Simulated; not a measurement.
# Mo4S8Ga, r2SCAN: a self-consistent calculation at fixed positions

Program: an electronic-structure code (development build), plane waves with its own PAW datasets. The cell is a known structure type with other elements put in, then strained and with its atoms displaced. It was generated, and needn't be a real material.

## Input

Lengths are in Å, energies in eV and positions fractional. Keys for the starting density, mixing and convergence are left out.

```yaml
crystal:
  lattice:
    - [0.039318, 4.602628, 4.534705]
    - [4.704254, -0.092899, 4.666922]
    - [4.757603, 4.788194, -0.146248]
  atoms:
    - { symbol: Mo, position: [0.377813, 0.346501, 0.432364] }
    - { symbol: Mo, position: [0.850809, 0.383069, 0.417301] }
    - { symbol: Mo, position: [0.338099, 0.434642, 0.820842] }
    - { symbol: Mo, position: [0.394476, 0.833943, 0.413428] }
    - { symbol: S, position: [0.599491, 0.66315, 0.649341] }
    - { symbol: S, position: [0.124566, 0.605044, 0.606629] }
    - { symbol: S, position: [0.636889, 0.606194, 0.096396] }
    - { symbol: S, position: [0.633048, 0.101656, 0.639125] }
    - { symbol: S, position: [0.122593, 0.166078, 0.112389] }
    - { symbol: S, position: [0.582604, 0.125356, 0.128894] }
    - { symbol: S, position: [0.157958, 0.116269, 0.561833] }
    - { symbol: S, position: [0.14209, 0.580625, 0.187797] }
    - { symbol: Ga, position: [0.992702, 0.995571, 0.987505] }
kpoints:
  mp_grid: { grid: [4, 3, 3], shift: [0.0, 0.0, 0.0] }
magnetization:
  spin_polarized: false
scf:
  occupations: { method: fermi_dirac }
  lower_state_search: "off"
hamiltonian:
  pseudopotentials: { kind: paw }
  xc: r2scan
basis:
  ecutwfc: 500
```

## Result

- Free energy: -30909.9884 eV per cell, -2377.6914 eV per atom (its zero depends on the PAW datasets)
- Energy extrapolated to zero smearing: -30909.8874 eV per cell
- Valence electrons: 117
- k-points at the start of the run: 19
- Spin: not polarised

Electrons near each atom are the smooth valence density's integral over a sphere (radii in Å: Mo 1.40, S 1.32, Ga 1.40). The spheres may overlap, only waves up to 11 Å⁻¹ are summed, and the values aren't ionic charges.

| Atom | Electrons |
|---|---|
| Mo 1 | 13.66 |
| Mo 2 | 13.12 |
| Mo 3 | 13.33 |
| Mo 4 | 13.51 |
| S 5 | 5.84 |
| S 6 | 6.31 |
| S 7 | 5.31 |
| S 8 | 5.67 |
| S 9 | 5.63 |
| S 10 | 5.70 |
| S 11 | 6.32 |
| S 12 | 5.79 |
| Ga 13 | 12.36 |

Long-wave Fourier components of the smooth valence density, as the integral over the cell of the density times exp(-iG·r), in electrons:

| h k l | d, Å | Re | Im |
|---|---|---|---|
| 0 0 1 | 5.584 | -15.5 | -6.49 |
| 0 1 0 | 5.502 | -9.50 | -12.6 |
| 1 1 1 | 5.358 | -5.09 | 15.5 |
| 1 0 0 | 5.299 | -7.01 | -16.7 |
| 1 0 1 | 4.735 | 18.2 | 2.00 |
| 0 1 1 | 4.711 | 11.6 | 0.21 |
| 1 1 0 | 4.668 | 8.54 | 0.63 |
| 0 1 -1 | 3.427 | 12.2 | 4.72 |
| 1 1 2 | 3.373 | 10.8 | -6.30 |
| 1 0 -1 | 3.319 | 10.2 | 4.89 |
| 1 2 1 | 3.312 | 9.05 | 3.04 |
| 1 -1 0 | 3.307 | 8.43 | 6.78 |
| 2 1 1 | 3.230 | 8.62 | 3.26 |
| 1 0 2 | 2.914 | 15.7 | -4.53 |

This state isn't known to be the ground state.
